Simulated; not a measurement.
# SbS4Cu3, a composed functional +U: a self-consistent calculation at fixed positions

Program: an electronic-structure code (development build), plane waves with its own PAW datasets. The cell matches entry 1538022 of the Crystallography Open Database, at 0.985 times its volume per atom.

## Input

Lengths are in Å, energies in eV and positions fractional. Keys for the starting density, mixing and convergence are left out.

```yaml
crystal:
  lattice:
    - [-2.67599271, 2.67599271, 5.35198542]
    - [2.67599271, -2.67599271, 5.35198542]
    - [2.67599271, 2.67599271, -5.35198542]
  atoms:
    - { symbol: Sb, position: [0.0, 0.0, 0.0] }
    - { symbol: S, position: [0.375, 0.375, 0.5] }
    - { symbol: S, position: [0.625, 0.125, 0.0] }
    - { symbol: S, position: [0.875, 0.875, 0.5] }
    - { symbol: S, position: [0.125, 0.625, 0.0] }
    - { symbol: Cu, position: [0.75, 0.25, 0.5] }
    - { symbol: Cu, position: [0.25, 0.75, 0.5] }
    - { symbol: Cu, position: [0.5, 0.5, 0.0] }
kpoints:
  mp_grid: { grid: [4, 4, 5], shift: [0.5, 0.5, 0.5] }
magnetization:
  spin_polarized: false
scf:
  occupations: { method: fermi_dirac }
  lower_state_search: "off"
hamiltonian:
  pseudopotentials: { kind: paw }
  xc: { exchange: pbe, correlation: lyp }
  hubbard: { projectors: atomic, sites: [{ species: Cu, l: d, u_eff: 1.48 }] }
basis:
  ecutwfc: 420
```

## Result

- Free energy: -29970.8959 eV per cell, -3746.3620 eV per atom (its zero depends on the PAW datasets)
- Energy extrapolated to zero smearing: -29970.8930 eV per cell
- Valence electrons: 96
- k-points at the start of the run: 26
- Spin: not polarised

Electrons near each atom are the smooth valence density's integral over a sphere (radii in Å: Sb 1.40, S 1.32, Cu 1.40). The spheres may overlap, only waves up to 11 Å⁻¹ are summed, and the values aren't ionic charges.

| Atom | Electrons |
|---|---|
| Sb 1 | 13.45 |
| S 2 | 5.52 |
| S 3 | 5.52 |
| S 4 | 5.52 |
| S 5 | 5.52 |
| Cu 6 | 18.75 |
| Cu 7 | 18.75 |
| Cu 8 | 18.77 |

Eigenvalues of the Hubbard occupation matrices (for one spin):

- Cu 6 3d: 0.98 0.98 0.98 0.99 0.99
- Cu 7 3d: 0.98 0.98 0.98 0.99 0.99
- Cu 8 3d: 0.98 0.98 0.98 0.98 0.99

Long-wave Fourier components of the smooth valence density, as its integral over the cell times exp(-iG·r), in electrons:

| h k l | d, Å | Re | Im |
|---|---|---|---|
| 1 1 -1 | 5.352 | -5.10 | 0.00 |
| 0 1 0 | 4.787 | -5.29 | 0.00 |
| 0 1 -1 | 4.787 | -5.29 | 0.00 |
| 1 0 0 | 4.787 | -5.29 | 0.00 |
| 1 0 -1 | 4.787 | -5.29 | 0.00 |
| 0 0 1 | 3.784 | -5.72 | 0.00 |
| 1 -1 0 | 3.784 | -5.72 | 0.00 |
| 0 2 -1 | 3.090 | 53.4 | -11.1 |
| 1 1 0 | 3.090 | 53.4 | 11.1 |
| 1 1 -2 | 3.090 | 53.4 | 11.1 |
| 2 0 -1 | 3.090 | 53.4 | -11.1 |
| 1 2 -2 | 2.969 | -5.93 | 0.00 |
| 1 2 -1 | 2.969 | -5.93 | 0.00 |
| 2 1 -2 | 2.969 | -5.93 | 0.00 |

This state isn't known to be the ground state.
